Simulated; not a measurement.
# Ca2Mn2Bi4, r2SCAN: a self-consistent calculation at fixed positions

Program: an electronic-structure code (development build), plane waves with its own PAW datasets. The cell is strained, with displaced atoms. It was generated, and needn't be a real material.

## Input

Lengths are in Å, energies in eV and positions fractional. Keys for the starting density, mixing and convergence are left out.

```yaml
crystal:
  lattice:
    - [4.492601, 0.005337, -0.022658]
    - [0.005337, 4.420045, 0.013533]
    - [-0.055788, 0.033322, 10.996437]
  atoms:
    - { symbol: Ca, position: [0.957865, 0.522459, 0.733662] }
    - { symbol: Ca, position: [0.583626, 0.996673, 0.290706] }
    - { symbol: Mn, position: [0.003334, 0.988182, 0.027663] }
    - { symbol: Mn, position: [0.498811, 0.426195, 0.009617] }
    - { symbol: Bi, position: [0.016387, 0.978899, 0.539253] }
    - { symbol: Bi, position: [0.502011, 0.478107, 0.483407] }
    - { symbol: Bi, position: [0.965379, 0.535328, 0.138383] }
    - { symbol: Bi, position: [0.48742, 0.999961, 0.84991] }
kpoints:
  mp_grid: { grid: [4, 4, 2], shift: [0.0, 0.5, 0.5] }
magnetization:
  spin_polarized: false
scf:
  occupations: { method: fermi_dirac }
  lower_state_search: "off"
hamiltonian:
  pseudopotentials: { kind: paw }
  xc: r2scan
basis:
  ecutwfc: 500
```

## Result

- Free energy: -61093.3109 eV per cell, -7636.6639 eV per atom (its zero depends on the PAW datasets)
- Energy extrapolated to zero smearing: -61093.1448 eV per cell
- Valence electrons: 110
- k-points at the start of the run: 16
- Spin: not polarised

Electrons near each atom are the smooth valence density's integral over a sphere (radii in Å: Ca 1.40, Mn 1.40, Bi 1.40). The spheres may overlap, only waves up to 11 Å⁻¹ are summed, and the values aren't ionic charges.

| Atom | Electrons |
|---|---|
| Ca 1 | 8.41 |
| Ca 2 | 8.40 |
| Mn 3 | 14.40 |
| Mn 4 | 14.30 |
| Bi 5 | 12.95 |
| Bi 6 | 12.94 |
| Bi 7 | 13.18 |
| Bi 8 | 12.97 |

Long-wave Fourier components of the smooth valence density, as its integral over the cell times exp(-iG·r), in electrons:

| h k l | d, Å | Re | Im |
|---|---|---|---|
| 0 0 1 | 10.996 | 15.1 | -0.50 |
| 0 0 2 | 5.498 | 27.7 | -7.52 |
| 1 0 0 | 4.492 | 0.44 | 5.78 |
| 0 1 0 | 4.420 | 1.65 | -1.16 |
| 1 0 -1 | 4.173 | -2.77 | 2.00 |
| 1 0 1 | 4.144 | 5.65 | -1.06 |
| 0 1 1 | 4.110 | 0.10 | 1.73 |
| 0 1 -1 | 4.092 | -0.32 | -7.99 |
| 0 0 3 | 3.665 | -5.51 | -7.85 |
| 1 0 -2 | 3.496 | -2.28 | 24.7 |
| 1 0 2 | 3.462 | -0.51 | -35.4 |
| 0 1 2 | 3.455 | 1.59 | 7.13 |
| 0 1 -2 | 3.435 | -3.59 | -18.5 |
| 1 1 0 | 3.155 | 9.43 | 8.26 |

This state isn't known to be the ground state.
